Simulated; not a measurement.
# TlHg2Ti, r2SCANh: a self-consistent calculation at fixed positions

Program: an electronic-structure code (development build), plane waves with its own PAW datasets. The cell is a known structure type with other elements put in, at an estimated volume. It was generated, and needn't be a real material.

## Input

Lengths are in Å, energies in eV and positions fractional. Keys for the starting density, mixing and convergence are left out.

```yaml
crystal:
  lattice:
    - [4.322933, 0.0, 0.0]
    - [0.0, 4.322933, 0.0]
    - [0.0, 0.0, 4.229183]
  atoms:
    - { symbol: Tl, position: [0.0, 0.0, 0.0] }
    - { symbol: Hg, position: [0.0, 0.5, 0.5] }
    - { symbol: Hg, position: [0.5, 0.0, 0.5] }
    - { symbol: Ti, position: [0.5, 0.5, 0.0] }
kpoints:
  mp_grid: { grid: [3, 3, 3], shift: [0, 0, 0] }
magnetization:
  spin_polarized: false
scf:
  occupations: { method: fermi_dirac }
hamiltonian:
  pseudopotentials: { kind: paw }
  xc: r2scanh
basis:
  ecutwfc: 500
```

## Result

The hybrid ran on the mesh above. Its free energy and density were then corrected to a 4×4×4 mesh, by adding the change that an r2SCAN run showed between the two meshes.

- Free energy: -41614.1571 eV per cell, -10403.5393 eV per atom (its zero depends on the PAW datasets)
- Valence electrons: 65
- k-points at the start of the run: 6
- Spin: not polarised

Electrons near each atom are the smooth valence density's integral over a sphere (radii in Å: Tl 1.40, Hg 1.40, Ti 1.40). The spheres may overlap, only waves up to 11 Å⁻¹ are summed, and the values aren't ionic charges.

| Atom | Electrons |
|---|---|
| Tl 1 | 11.47 |
| Hg 2 | 18.74 |
| Hg 3 | 18.74 |
| Ti 4 | 10.60 |

Long-wave Fourier components of the smooth valence density, as its integral over the cell times exp(-iG·r), in electrons:

| h k l | d, Å | Re | Im |
|---|---|---|---|
| 0 1 0 | 4.323 | 0.18 | 0.00 |
| 1 0 0 | 4.323 | 0.18 | 0.00 |
| 0 0 1 | 4.229 | -12.9 | 0.00 |
| 1 1 0 | 3.057 | -11.1 | 0.00 |
| 1 -1 0 | 3.057 | -11.1 | 0.00 |
| 0 1 1 | 3.023 | -0.19 | 0.00 |
| 0 1 -1 | 3.023 | -0.19 | 0.00 |
| 1 0 1 | 3.023 | -0.19 | 0.00 |
| 1 0 -1 | 3.023 | -0.19 | 0.00 |
| 1 1 1 | 2.477 | 32.2 | 0.00 |
| 1 1 -1 | 2.477 | 32.2 | 0.00 |
| 1 -1 1 | 2.477 | 32.2 | 0.00 |
| 1 -1 -1 | 2.477 | 32.2 | 0.00 |
| 0 2 0 | 2.162 | 27.0 | 0.00 |

This state isn't known to be the ground state.
